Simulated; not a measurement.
# F14I2, BLYP: a self-consistent calculation at fixed positions

Program: an electronic-structure code (development build), plane waves with its own PAW datasets. The cell is strained, with displaced atoms. It was generated, and needn't be a real material.

## Input

Lengths are in Å, energies in eV and positions fractional. Keys for the starting density, mixing and convergence are left out.

```yaml
crystal:
  lattice:
    - [-8.990217, -0.117392, -0.329277]
    - [0.056092, -4.523875, 2.997532]
    - [0.17523, 4.604035, 3.113333]
  atoms:
    - { symbol: F, position: [0.931712, 0.168182, 0.332915] }
    - { symbol: F, position: [0.071607, 0.340985, 0.17204] }
    - { symbol: F, position: [0.572285, 0.664348, 0.836159] }
    - { symbol: F, position: [0.431321, 0.842886, 0.666833] }
    - { symbol: I, position: [0.99995, 0.996023, 0.002668] }
    - { symbol: I, position: [0.501499, 0.510141, 0.508703] }
    - { symbol: F, position: [0.165123, 0.914255, 0.163381] }
    - { symbol: F, position: [0.836342, 0.152553, 0.913222] }
    - { symbol: F, position: [0.336425, 0.417088, 0.66228] }
    - { symbol: F, position: [0.669527, 0.6583, 0.415276] }
    - { symbol: F, position: [0.004395, 0.291051, 0.298192] }
    - { symbol: F, position: [0.500942, 0.802455, 0.796111] }
    - { symbol: F, position: [0.881293, 0.943438, 0.263402] }
    - { symbol: F, position: [0.114792, 0.259376, 0.934469] }
    - { symbol: F, position: [0.616203, 0.436631, 0.757478] }
    - { symbol: F, position: [0.382707, 0.747878, 0.441774] }
kpoints:
  mp_grid: { grid: [2, 4, 4], shift: [0.5, 0.0, 0.5] }
magnetization:
  spin_polarized: false
scf:
  occupations: { method: fermi_dirac }
  lower_state_search: "off"
hamiltonian:
  pseudopotentials: { kind: paw }
  xc: blyp
basis:
  ecutwfc: 420
```

## Result

- Free energy: -26261.5753 eV per cell, -1641.3485 eV per atom (its zero depends on the PAW datasets)
- Energy extrapolated to zero smearing: -26261.5485 eV per cell
- Valence electrons: 132
- k-points at the start of the run: 16
- Spin: not polarised

Electrons near each atom are the smooth valence density's integral over a sphere (radii in Å: F 0.96, I 1.40). The spheres may overlap, only waves up to 11 Å⁻¹ are summed, and the values aren't ionic charges.

| Atom | Electrons |
|---|---|
| F 1 | 9.48 |
| F 2 | 8.77 |
| F 3 | 9.02 |
| F 4 | 9.43 |
| I 5 | 17.28 |
| I 6 | 17.78 |
| F 7 | 6.80 |
| F 8 | 6.80 |
| F 9 | 6.76 |
| F 10 | 6.76 |
| F 11 | 10.18 |
| F 12 | 10.08 |
| F 13 | 7.51 |
| F 14 | 7.19 |
| F 15 | 7.46 |
| F 16 | 7.59 |

Long-wave Fourier components of the smooth valence density, as its integral over the cell times exp(-iG·r), in electrons:

| h k l | d, Å | Re | Im |
|---|---|---|---|
| 1 0 0 | 8.969 | 0.22 | 0.17 |
| 0 0 1 | 5.127 | -0.56 | 0.67 |
| 0 1 0 | 5.013 | 0.20 | 0.96 |
| 1 0 -1 | 4.605 | 39.1 | 39.3 |
| 0 1 -1 | 4.562 | 40.0 | 0.09 |
| 2 0 0 | 4.485 | 43.2 | -0.64 |
| 1 -1 0 | 4.467 | 39.3 | 38.7 |
| 1 0 1 | 4.312 | 37.7 | -38.9 |
| 1 1 0 | 4.291 | 38.0 | -37.4 |
| 1 1 -1 | 4.107 | -2.39 | 1.29 |
| 1 -1 1 | 4.026 | 2.18 | -0.77 |
| 2 0 -1 | 3.510 | -1.40 | -17.2 |
| 2 -1 0 | 3.424 | 2.54 | 16.9 |
| 2 1 0 | 3.267 | -1.62 | 16.6 |

This state isn't known to be the ground state.
